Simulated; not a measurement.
# In2, PBE: a self-consistent calculation at fixed positions

Program: an electronic-structure code (development build), plane waves with its own PAW datasets. The system is an isolated atom, molecule or cluster in a periodic box.

## Input

Lengths are in Å, energies in eV and positions fractional. Keys for the starting density, mixing and convergence are left out.

```yaml
crystal:
  lattice:
    - [13.577891, 0.0, 0.0]
    - [0.0, 12.693838, 0.0]
    - [0.0, 0.0, 10.556407]
  atoms:
    - { symbol: In, position: [0.494833, 0.487703, 0.821066] }
    - { symbol: In, position: [0.629105, 0.56413, 0.645216] }
kpoints:
  mp_grid: { grid: [1, 1, 1], shift: [0.0, 0.0, 0.0] }
magnetization:
  spin_polarized: false
scf:
  occupations: { method: fermi_dirac }
  lower_state_search: "off"
hamiltonian:
  pseudopotentials: { kind: paw }
  xc: pbe
basis:
  ecutwfc: 420
```

## Result

- Free energy: -11192.2611 eV per cell, -5596.1305 eV per atom (its zero depends on the PAW datasets)
- Energy extrapolated to zero smearing: -11192.0707 eV per cell
- Valence electrons: 26
- k-points at the start of the run: 1
- Spin: not polarised

Electrons near each atom are the smooth valence density's integral over a sphere (radii in Å: In 1.40). The spheres may overlap, only waves up to 11 Å⁻¹ are summed, and the values aren't ionic charges.

| Atom | Electrons |
|---|---|
| In 1 | 11.32 |
| In 2 | 11.32 |

Long-wave Fourier components of the smooth valence density, as its integral over the cell times exp(-iG·r), in electrons:

| h k l | d, Å | Re | Im |
|---|---|---|---|
| 1 0 0 | 13.578 | -21.2 | 8.69 |
| 0 1 0 | 12.694 | -23.9 | 3.93 |
| 0 0 1 | 10.556 | -2.21 | 20.8 |
| 1 1 0 | 9.273 | 16.2 | -9.99 |
| 1 -1 0 | 9.273 | 23.2 | -5.33 |
| 1 0 1 | 8.334 | -6.59 | -22.6 |
| 1 0 -1 | 8.334 | 6.36 | 11.8 |
| 0 1 1 | 8.117 | -1.28 | -22.5 |
| 0 1 -1 | 8.117 | 4.41 | 16.0 |
| 1 1 1 | 6.967 | 9.83 | 20.6 |
| 1 1 -1 | 6.967 | -4.92 | -6.36 |
| 1 -1 1 | 6.967 | 2.57 | 21.2 |
| 1 -1 -1 | 6.967 | -5.55 | -16.1 |
| 2 0 0 | 6.789 | 10.8 | -10.6 |

This state isn't known to be the ground state.
